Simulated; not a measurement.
# Te3NiCd3Pd2, PBE: a self-consistent calculation at fixed positions

Program: an electronic-structure code (development build), plane waves with its own PAW datasets. The cell is a crystal's, with a point defect. It was generated, and needn't be a real material.

## Input

Lengths are in Å, energies in eV and positions fractional. Keys for the starting density, mixing and convergence are left out.

```yaml
crystal:
  lattice:
    - [7.824834, -0.011268, 0.036151]
    - [-3.922175, 6.942408, -0.006333]
    - [0.018491, 0.006935, 3.958364]
  atoms:
    - { symbol: Te, position: [0.624786, 0.010697, 0.470443] }
    - { symbol: Te, position: [0.421355, 0.445798, 0.497296] }
    - { symbol: Te, position: [0.998335, 0.570255, 0.541274] }
    - { symbol: Ni, position: [0.982758, 0.020888, 0.470694] }
    - { symbol: Cd, position: [0.251648, 0.021529, 0.006354] }
    - { symbol: Cd, position: [0.782184, 0.765353, 0.950485] }
    - { symbol: Cd, position: [0.988582, 0.240195, 0.949864] }
    - { symbol: Pd, position: [0.294363, 0.674032, 0.035496] }
    - { symbol: Pd, position: [0.674047, 0.397852, 0.042395] }
kpoints:
  mp_grid: { grid: [3, 3, 5], shift: [0.0, 0.0, 0.5] }
magnetization:
  spin_polarized: false
scf:
  occupations: { method: fermi_dirac }
  lower_state_search: "off"
hamiltonian:
  pseudopotentials: { kind: paw }
  xc: pbe
basis:
  ecutwfc: 420
```

## Result

- Free energy: -65488.5059 eV per cell, -7276.5007 eV per atom (its zero depends on the PAW datasets)
- Energy extrapolated to zero smearing: -65488.4121 eV per cell
- Valence electrons: 162
- k-points at the start of the run: 23
- Spin: not polarised

Electrons near each atom are the smooth valence density's integral over a sphere (radii in Å: Te 1.40, Ni 1.38, Cd 1.40, Pd 1.40). The spheres may overlap, only waves up to 11 Å⁻¹ are summed, and the values aren't ionic charges.

| Atom | Electrons |
|---|---|
| Te 1 | 13.95 |
| Te 2 | 13.93 |
| Te 3 | 13.99 |
| Ni 4 | 17.40 |
| Cd 5 | 18.57 |
| Cd 6 | 18.70 |
| Cd 7 | 18.69 |
| Pd 8 | 17.07 |
| Pd 9 | 17.12 |

Long-wave Fourier components of the smooth valence density, as its integral over the cell times exp(-iG·r), in electrons:

| h k l | d, Å | Re | Im |
|---|---|---|---|
| 0 1 0 | 6.937 | 5.06 | 0.41 |
| 1 -1 0 | 6.824 | 12.7 | 2.58 |
| 1 0 0 | 6.807 | 18.1 | 5.01 |
| 1 -2 0 | 3.986 | 12.3 | 7.86 |
| 1 1 0 | 3.976 | 16.0 | -8.12 |
| 0 0 1 | 3.958 | 23.6 | 0.12 |
| 2 -1 0 | 3.912 | 8.84 | 21.7 |
| 0 2 0 | 3.468 | 20.6 | -7.74 |
| 0 1 1 | 3.443 | -5.57 | 0.83 |
| 1 0 1 | 3.436 | -3.86 | 4.33 |
| 1 -1 1 | 3.433 | -5.85 | -9.77 |
| 0 1 -1 | 3.433 | -3.20 | 6.12 |
| 1 -1 -1 | 3.414 | 0.01 | -16.2 |
| 2 -2 0 | 3.412 | 4.78 | -7.97 |

This state isn't known to be the ground state.
